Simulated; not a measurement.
# Ni4As4S4, PBE: a self-consistent calculation at fixed positions

Program: an electronic-structure code (development build), plane waves with its own PAW datasets. The cell is strained, with displaced atoms. It was generated, and needn't be a real material.

## Input

Lengths are in Å, energies in eV and positions fractional. Keys for the starting density, mixing and convergence are left out.

```yaml
crystal:
  lattice:
    - [5.617134, 0.087581, 0.123014]
    - [0.087581, 5.47799, 0.019216]
    - [0.123014, 0.019216, 5.509688]
  atoms:
    - { symbol: Ni, position: [0.989304, 0.995496, 0.010266] }
    - { symbol: Ni, position: [0.528978, 0.972256, 0.519813] }
    - { symbol: Ni, position: [0.502883, 0.503326, 0.029263] }
    - { symbol: Ni, position: [0.978312, 0.490446, 0.50829] }
    - { symbol: As, position: [0.623329, 0.625211, 0.644765] }
    - { symbol: As, position: [0.85632, 0.408014, 0.112741] }
    - { symbol: As, position: [0.114669, 0.905267, 0.402074] }
    - { symbol: As, position: [0.401807, 0.123778, 0.874211] }
    - { symbol: S, position: [0.400723, 0.401853, 0.378581] }
    - { symbol: S, position: [0.12517, 0.6113, 0.903477] }
    - { symbol: S, position: [0.883625, 0.125519, 0.6203] }
    - { symbol: S, position: [0.620098, 0.862449, 0.115709] }
kpoints:
  mp_grid: { grid: [3, 4, 3], shift: [0.5, 0.0, 0.0] }
magnetization:
  spin_polarized: false
scf:
  occupations: { method: fermi_dirac }
  lower_state_search: "off"
hamiltonian:
  pseudopotentials: { kind: paw }
  xc: pbe
basis:
  ecutwfc: 420
```

## Result

- Free energy: -46393.0323 eV per cell, -3866.0860 eV per atom (its zero depends on the PAW datasets)
- Energy extrapolated to zero smearing: -46392.9441 eV per cell
- Valence electrons: 156
- k-points at the start of the run: 19
- Spin: not polarised

Electrons near each atom are the smooth valence density's integral over a sphere (radii in Å: Ni 1.38, As 1.40, S 1.32). The spheres may overlap, only waves up to 11 Å⁻¹ are summed, and the values aren't ionic charges.

| Atom | Electrons |
|---|---|
| Ni 1 | 18.05 |
| Ni 2 | 18.38 |
| Ni 3 | 18.82 |
| Ni 4 | 18.16 |
| As 5 | 14.60 |
| As 6 | 14.53 |
| As 7 | 14.34 |
| As 8 | 14.28 |
| S 9 | 5.57 |
| S 10 | 5.56 |
| S 11 | 5.77 |
| S 12 | 5.62 |

Long-wave Fourier components of the smooth valence density, as the integral over the cell of the density times exp(-iG·r), in electrons:

| h k l | d, Å | Re | Im |
|---|---|---|---|
| 1 0 0 | 5.611 | -2.40 | 10.1 |
| 0 0 1 | 5.506 | 0.77 | 1.88 |
| 0 1 0 | 5.476 | -1.30 | 3.48 |
| 1 0 1 | 4.019 | -3.42 | -15.7 |
| 1 1 0 | 3.982 | 0.24 | -18.3 |
| 0 1 1 | 3.894 | -4.51 | -10.8 |
| 0 1 -1 | 3.871 | -3.57 | -18.1 |
| 1 -1 0 | 3.859 | 2.83 | -13.8 |
| 1 0 -1 | 3.846 | -2.41 | 14.5 |
| 1 1 1 | 3.282 | 33.9 | -11.1 |
| 1 -1 1 | 3.200 | 31.6 | -2.17 |
| 1 1 -1 | 3.173 | 34.0 | 19.9 |
| 1 -1 -1 | 3.122 | 34.4 | -6.90 |
| 2 0 0 | 2.805 | 54.7 | -0.70 |

This state isn't known to be the ground state. Spin polarisation was switched off, and a magnetic state may lie much lower.
